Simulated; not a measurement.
# Zn2MnAs2O8, revPBE: a self-consistent calculation at fixed positions

Program: an electronic-structure code (development build), plane waves with its own PAW datasets. The cell is a known structure type with other elements put in, at an estimated volume. It was generated, and needn't be a real material.

## Input

Lengths are in Å, energies in eV and positions fractional. Keys for the starting density, mixing and convergence are left out.

```yaml
crystal:
  lattice:
    - [5.129667, 0.0, 0.0]
    - [0.474529, 6.786035, 0.0]
    - [-2.044026, -1.775893, 4.604093]
  atoms:
    - { symbol: Zn, position: [0.2332, 0.1855, 0.742] }
    - { symbol: Zn, position: [0.7668, 0.8145, 0.258] }
    - { symbol: Mn, position: [0.5, 0.5, 0.5] }
    - { symbol: As, position: [0.8607, 0.2785, 0.136] }
    - { symbol: As, position: [0.1393, 0.7215, 0.864] }
    - { symbol: O, position: [0.18, 0.342, 0.123] }
    - { symbol: O, position: [0.82, 0.658, 0.877] }
    - { symbol: O, position: [0.892, 0.116, 0.339] }
    - { symbol: O, position: [0.108, 0.884, 0.661] }
    - { symbol: O, position: [0.65, 0.163, 0.755] }
    - { symbol: O, position: [0.35, 0.837, 0.245] }
    - { symbol: O, position: [0.748, 0.527, 0.283] }
    - { symbol: O, position: [0.252, 0.473, 0.717] }
kpoints:
  mp_grid: { grid: [4, 3, 4], shift: [0.0, 0.0, 0.0] }
magnetization:
  spin_polarized: false
scf:
  occupations: { method: fermi_dirac, width: 0.0858 }
  lower_state_search: "off"
hamiltonian:
  pseudopotentials: { kind: paw }
  xc: revpbe
basis:
  ecutwfc: 420
```

## Result

- Free energy: -24811.9252 eV per cell, -1908.6096 eV per atom (its zero depends on the PAW datasets)
- Energy extrapolated to zero smearing: -24811.7486 eV per cell
- Valence electrons: 117
- k-points at the start of the run: 26
- Spin: not polarised

Electrons near each atom are the smooth valence density's integral over a sphere (radii in Å: Zn 1.40, Mn 1.40, As 1.40, O 0.95). The spheres may overlap, only waves up to 11 Å⁻¹ are summed, and the values aren't ionic charges.

| Atom | Electrons |
|---|---|
| Zn 1 | 11.48 |
| Zn 2 | 11.48 |
| Mn 3 | 14.40 |
| As 4 | 15.84 |
| As 5 | 15.84 |
| O 6 | 5.76 |
| O 7 | 5.76 |
| O 8 | 5.72 |
| O 9 | 5.72 |
| O 10 | 5.63 |
| O 11 | 5.63 |
| O 12 | 5.76 |
| O 13 | 5.76 |

Long-wave Fourier components of the smooth valence density, as its integral over the cell times exp(-iG·r), in electrons:

| h k l | d, Å | Re | Im |
|---|---|---|---|
| 0 1 0 | 6.331 | -12.7 | 0.00 |
| 1 0 0 | 4.725 | 11.6 | 0.00 |
| 0 0 1 | 4.604 | 2.46 | 0.00 |
| 0 1 -1 | 4.592 | 4.08 | 0.00 |
| 1 0 -1 | 4.201 | -12.8 | 0.00 |
| 1 1 -1 | 4.012 | 9.08 | 0.00 |
| 1 -1 0 | 3.937 | 8.76 | 0.00 |
| 1 1 0 | 3.652 | 11.8 | 0.00 |
| 0 1 1 | 3.214 | 2.29 | 0.00 |
| 0 2 -1 | 3.201 | -48.9 | 0.00 |
| 0 2 0 | 3.166 | -18.3 | 0.00 |
| 1 -1 -1 | 3.145 | -38.4 | 0.00 |
| 1 2 -1 | 2.917 | 11.4 | 0.00 |
| 1 -1 1 | 2.859 | -3.09 | 0.00 |

This state isn't known to be the ground state.
